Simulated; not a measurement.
# K2Tm2S4, PBE +U: a self-consistent calculation at fixed positions

Program: an electronic-structure code (development build), plane waves with its own PAW datasets. The cell is strained, with displaced atoms. It was generated, and needn't be a real material.

## Input

Lengths are in Å, energies in eV and positions fractional. Keys for the starting density, mixing and convergence are left out.

```yaml
crystal:
  lattice:
    - [5.453525, 3.407687, 0.086058]
    - [-1.89076, 3.533986, 0.015699]
    - [0.100874, -2.264559, 7.42291]
  atoms:
    - { symbol: K, position: [0.031976, 0.018353, 0.990767] }
    - { symbol: K, position: [0.521644, 0.48646, 0.007511] }
    - { symbol: Tm, position: [0.256383, 0.710626, 0.481495] }
    - { symbol: Tm, position: [0.744196, 0.238047, 0.493356] }
    - { symbol: S, position: [0.100269, 0.315067, 0.711886] }
    - { symbol: S, position: [0.600552, 0.853512, 0.696223] }
    - { symbol: S, position: [0.384639, 0.130764, 0.314932] }
    - { symbol: S, position: [0.909326, 0.664101, 0.307693] }
kpoints:
  mp_grid: { grid: [3, 5, 3], shift: [0.5, 0.5, 0.5] }
magnetization:
  spin_polarized: true
scf:
  occupations: { method: gaussian, width: 0.0136 }
hamiltonian:
  pseudopotentials: { kind: paw }
  xc: pbe
  hubbard:
    projectors: all-electron-ortho-atomic
    sites: [{ species: Tm, l: f, u_eff: 2.07 }]
basis:
  ecutwfc: 420
```

## Result

- Free energy: -32518.8496 eV per cell, -4064.8562 eV per atom (its zero depends on the PAW datasets)
- Energy extrapolated to zero smearing: -32518.8496 eV per cell
- Valence electrons: 88
- k-points at the start of the run: 23
- Spin: collinear
- Total spin moment of the cell: about 0.0 μB

Electrons near each atom are the smooth valence density's integral over a sphere (radii in Å: K 1.40, Tm 1.40, S 1.32). The spheres may overlap, only waves up to 11 Å⁻¹ are summed, and the values aren't ionic charges. The spin moments are the program's own, from other spheres that don't overlap.

| Atom | Electrons | Spin moment, μB |
|---|---|---|
| K 1 | 7.89 | 0.00 |
| K 2 | 7.85 | 0.00 |
| Tm 3 | 20.96 | 1.80 |
| Tm 4 | 20.85 | -1.79 |
| S 5 | 5.37 | -0.01 |
| S 6 | 5.41 | -0.01 |
| S 7 | 5.56 | 0.00 |
| S 8 | 5.49 | 0.00 |

Long-wave Fourier components of the smooth valence density, as its integral over the cell times exp(-iG·r), in electrons:

| h k l | d, Å | Re | Im |
|---|---|---|---|
| 0 0 1 | 7.443 | -33.5 | -2.83 |
| 1 0 0 | 6.372 | -1.11 | -1.13 |
| 1 0 -1 | 5.149 | 3.51 | -0.99 |
| 1 0 1 | 4.582 | 0.06 | 0.01 |
| 0 1 0 | 3.868 | -1.60 | -1.69 |
| 0 1 -1 | 3.856 | -0.10 | -2.10 |
| 0 0 2 | 3.721 | 34.7 | 6.74 |
| 1 1 -1 | 3.448 | -22.7 | -4.82 |
| 1 0 -2 | 3.392 | -5.42 | -1.02 |
| 1 1 0 | 3.359 | 31.6 | 2.46 |
| 1 -1 0 | 3.257 | -20.6 | 3.51 |
| 2 0 0 | 3.186 | -18.6 | -3.40 |
| 1 -1 1 | 3.167 | 31.2 | -3.14 |
| 0 1 1 | 3.123 | 4.01 | 0.36 |

This state isn't known to be the ground state. An open f shell has many self-consistent states, and a run often ends in a higher one.
